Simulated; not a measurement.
# F8Ag2Na2, PBE: a self-consistent calculation at fixed positions

Program: an electronic-structure code (development build), plane waves with its own PAW datasets. The cell is a slab in vacuum. It was generated, and needn't be a real material.

## Input

Lengths are in Å, energies in eV and positions fractional. Keys for the starting density, mixing and convergence are left out.

```yaml
crystal:
  lattice:
    - [6.395978, 0.0, 0.0]
    - [-1.8338, 6.121067, 0.0]
    - [0.0, 0.0, 17.18343974]
  atoms:
    - { symbol: F, position: [0.715593, 0.47275, 0.57063112] }
    - { symbol: F, position: [0.541742, 0.271235, 0.42786128] }
    - { symbol: F, position: [0.382832, 0.126355, 0.57236047] }
    - { symbol: F, position: [0.031082, 0.792308, 0.49708291] }
    - { symbol: F, position: [0.787665, 0.03427, 0.49642333] }
    - { symbol: F, position: [0.11174, 0.36663, 0.57625843] }
    - { symbol: F, position: [0.275357, 0.537434, 0.42207031] }
    - { symbol: F, position: [0.455097, 0.731581, 0.57459283] }
    - { symbol: Ag, position: [0.41206, 0.405037, 0.56902433] }
    - { symbol: Ag, position: [0.905827, 0.899008, 0.57792969] }
    - { symbol: Na, position: [0.411959, 0.898982, 0.45775835] }
    - { symbol: Na, position: [0.915738, 0.419396, 0.45878066] }
kpoints:
  mp_grid: { grid: [3, 3, 1], shift: [0.5, 0.0, 0.0] }
magnetization:
  spin_polarized: false
scf:
  occupations: { method: fermi_dirac }
hamiltonian:
  pseudopotentials: { kind: paw }
  xc: pbe
basis:
  ecutwfc: 420
efield:
  axis: 3
  dipole_correction: true
```

## Result

- Free energy: -24613.8653 eV per cell, -2051.1554 eV per atom (its zero depends on the PAW datasets)
- Energy extrapolated to zero smearing: -24613.7323 eV per cell
- Valence electrons: 112
- k-points at the start of the run: 5
- Spin: not polarised

Electrons near each atom are the smooth valence density's integral over a sphere (radii in Å: F 0.96, Ag 1.40, Na 1.40). The spheres may overlap, only waves up to 11 Å⁻¹ are summed, and the values aren't ionic charges.

| Atom | Electrons |
|---|---|
| F 1 | 6.70 |
| F 2 | 6.53 |
| F 3 | 6.78 |
| F 4 | 6.70 |
| F 5 | 6.65 |
| F 6 | 6.69 |
| F 7 | 6.54 |
| F 8 | 6.64 |
| Ag 9 | 19.06 |
| Ag 10 | 18.21 |
| Na 11 | 8.29 |
| Na 12 | 8.28 |

Long-wave Fourier components of the smooth valence density, as the integral over the cell of the density times exp(-iG·r), in electrons:

| h k l | d, Å | Re | Im |
|---|---|---|---|
| 0 0 1 | 17.183 | -102 | 17.8 |
| 0 0 2 | 8.592 | 74.4 | -30.0 |
| 1 0 0 | 6.127 | -7.52 | -3.53 |
| 0 1 0 | 6.121 | -7.34 | -2.97 |
| 1 0 1 | 5.771 | 5.17 | 3.02 |
| 1 0 -1 | 5.771 | 7.15 | 2.22 |
| 0 1 1 | 5.766 | 5.22 | 3.03 |
| 0 1 -1 | 5.766 | 6.61 | 1.62 |
| 0 0 3 | 5.728 | -37.6 | 33.2 |
| 1 -1 0 | 5.128 | 14.3 | -0.87 |
| 1 0 2 | 4.988 | -0.93 | -0.52 |
| 1 0 -2 | 4.988 | -3.96 | 0.19 |
| 0 1 2 | 4.985 | -1.01 | -1.40 |
| 0 1 -2 | 4.985 | -3.02 | 0.36 |

This state isn't known to be the ground state.
